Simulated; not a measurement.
# Cd4S4Se, a composed functional: a self-consistent calculation at fixed positions

Program: an electronic-structure code (development build), plane waves with its own PAW datasets. The cell is a crystal's, with a point defect. It was generated, and needn't be a real material.

## Input

Lengths are in Å, energies in eV and positions fractional. Keys for the starting density, mixing and convergence are left out.

```yaml
crystal:
  lattice:
    - [6.46109, 3.758717, 0.004098]
    - [-2.145106, 3.743838, 0.010276]
    - [-0.005015, 0.016368, 6.936826]
  atoms:
    - { symbol: Cd, position: [0.158921, 0.514832, 0.975402] }
    - { symbol: Cd, position: [0.640953, 0.996842, 0.97783] }
    - { symbol: Cd, position: [0.363525, 0.989826, 0.511133] }
    - { symbol: Cd, position: [0.828848, 0.451062, 0.50067] }
    - { symbol: S, position: [0.154557, 0.506409, 0.374211] }
    - { symbol: S, position: [0.668852, 0.971107, 0.378123] }
    - { symbol: S, position: [0.324255, 0.95248, 0.86871] }
    - { symbol: S, position: [0.884298, 0.524838, 0.912413] }
    - { symbol: Se, position: [0.061505, 0.056173, 0.735739] }
kpoints:
  mp_grid: { grid: [3, 4, 3], shift: [0.0, 0.0, 0.0] }
magnetization:
  spin_polarized: false
scf:
  occupations: { method: fermi_dirac, width: 0.0513 }
  lower_state_search: "off"
hamiltonian:
  pseudopotentials: { kind: paw }
  xc:
    exchange: { pbe: { weight: 1.0, kappa: 0.96, mu: 0.2389 } }
    correlation: lyp
basis:
  ecutwfc: 420
```

## Result

- Free energy: -42191.5067 eV per cell, -4687.9452 eV per atom (its zero depends on the PAW datasets)
- Energy extrapolated to zero smearing: -42191.4972 eV per cell
- Valence electrons: 120
- k-points at the start of the run: 19
- Spin: not polarised

Electrons near each atom are the smooth valence density's integral over a sphere (radii in Å: Cd 1.40, S 1.32, Se 1.40). The spheres may overlap, only waves up to 11 Å⁻¹ are summed, and the values aren't ionic charges.

| Atom | Electrons |
|---|---|
| Cd 1 | 19.11 |
| Cd 2 | 18.63 |
| Cd 3 | 18.72 |
| Cd 4 | 18.64 |
| S 5 | 5.22 |
| S 6 | 5.31 |
| S 7 | 5.59 |
| S 8 | 5.52 |
| Se 9 | 15.20 |

Long-wave Fourier components of the smooth valence density, as its integral over the cell times exp(-iG·r), in electrons:

| h k l | d, Å | Re | Im |
|---|---|---|---|
| 1 0 0 | 7.475 | 10.9 | -5.48 |
| 0 0 1 | 6.937 | -1.19 | 20.4 |
| 1 0 1 | 5.087 | 9.38 | 8.83 |
| 1 0 -1 | 5.082 | -6.14 | -14.9 |
| 0 1 0 | 4.315 | 12.8 | -3.76 |
| 1 1 0 | 3.748 | -27.8 | -9.88 |
| 2 0 0 | 3.737 | -15.9 | -9.62 |
| 1 -1 0 | 3.726 | -36.1 | 3.12 |
| 0 1 1 | 3.672 | 1.07 | 19.1 |
| 0 1 -1 | 3.656 | -5.62 | -6.59 |
| 0 0 2 | 3.468 | 46.8 | 17.0 |
| 1 1 1 | 3.304 | 6.64 | 48.5 |
| 2 0 1 | 3.292 | 5.12 | -36.0 |
| 1 1 -1 | 3.291 | -16.8 | 35.9 |

This state isn't known to be the ground state.
